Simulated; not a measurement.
# Na4O8S2, PBE: a self-consistent calculation at fixed positions

Program: an electronic-structure code (development build), plane waves with its own PAW datasets. The cell is a slab in vacuum. It was generated, and needn't be a real material.

## Input

Lengths are in Å, energies in eV and positions fractional. Keys for the starting density, mixing and convergence are left out.

```yaml
crystal:
  lattice:
    - [5.149362, 0.0, 0.0]
    - [-2.279415, -4.798082, 0.0]
    - [0.0, 0.0, 21.31436387]
  atoms:
    - { symbol: Na, position: [0.013734, 0.003647, 0.3922375] }
    - { symbol: Na, position: [0.997845, 0.001549, 0.55257168] }
    - { symbol: O, position: [0.740429, 0.256046, 0.36473054] }
    - { symbol: O, position: [0.247185, 0.743114, 0.52714442] }
    - { symbol: O, position: [0.240845, 0.738772, 0.41904929] }
    - { symbol: O, position: [0.731103, 0.245611, 0.58323971] }
    - { symbol: O, position: [0.757927, 0.655575, 0.63462827] }
    - { symbol: O, position: [0.229303, 0.327329, 0.47165627] }
    - { symbol: O, position: [0.657247, 0.770538, 0.47159564] }
    - { symbol: O, position: [0.331329, 0.224692, 0.63523541] }
    - { symbol: Na, position: [0.305957, 0.68157, 0.63526946] }
    - { symbol: Na, position: [0.681803, 0.301459, 0.47412466] }
    - { symbol: S, position: [0.636801, 0.349536, 0.635257] }
    - { symbol: S, position: [0.337449, 0.639447, 0.47406237] }
kpoints:
  mp_grid: { grid: [4, 4, 1], shift: [0.5, 0.5, 0.0] }
magnetization:
  spin_polarized: false
scf:
  occupations: { method: fermi_dirac }
hamiltonian:
  pseudopotentials: { kind: paw }
  xc: pbe
basis:
  ecutwfc: 420
efield:
  axis: 3
  dipole_correction: true
```

## Result

- Free energy: -12287.1207 eV per cell, -877.6515 eV per atom (its zero depends on the PAW datasets)
- Energy extrapolated to zero smearing: -12286.9141 eV per cell
- Valence electrons: 96
- k-points at the start of the run: 8
- Spin: not polarised

Electrons near each atom are the smooth valence density's integral over a sphere (radii in Å: Na 1.40, O 0.95, S 1.32). The spheres may overlap, only waves up to 11 Å⁻¹ are summed, and the values aren't ionic charges.

| Atom | Electrons |
|---|---|
| Na 1 | 8.30 |
| Na 2 | 8.39 |
| O 3 | 5.24 |
| O 4 | 6.05 |
| O 5 | 5.95 |
| O 6 | 6.03 |
| O 7 | 5.93 |
| O 8 | 5.92 |
| O 9 | 5.95 |
| O 10 | 6.01 |
| Na 11 | 8.24 |
| Na 12 | 8.31 |
| S 13 | 9.61 |
| S 14 | 10.45 |

Long-wave Fourier components of the smooth valence density, as its integral over the cell times exp(-iG·r), in electrons:

| h k l | d, Å | Re | Im |
|---|---|---|---|
| 0 0 1 | 21.314 | -79.6 | 9.40 |
| 0 0 2 | 10.657 | 40.7 | -10.1 |
| 0 0 3 | 7.105 | -2.41 | 0.93 |
| 0 0 4 | 5.329 | -16.0 | 11.4 |
| 0 1 0 | 4.798 | 0.20 | -1.15 |
| 0 1 1 | 4.681 | -3.34 | -6.32 |
| 0 1 -1 | 4.681 | 1.40 | 6.58 |
| 1 0 0 | 4.651 | -0.26 | -1.12 |
| 1 0 1 | 4.544 | 1.68 | -5.08 |
| 1 0 -1 | 4.544 | -2.73 | 8.44 |
| 1 -1 0 | 4.419 | -2.30 | -1.08 |
| 0 1 2 | 4.375 | 4.18 | 9.26 |
| 0 1 -2 | 4.375 | 0.00 | -5.34 |
| 1 -1 1 | 4.327 | 5.89 | 1.27 |

This state isn't known to be the ground state.
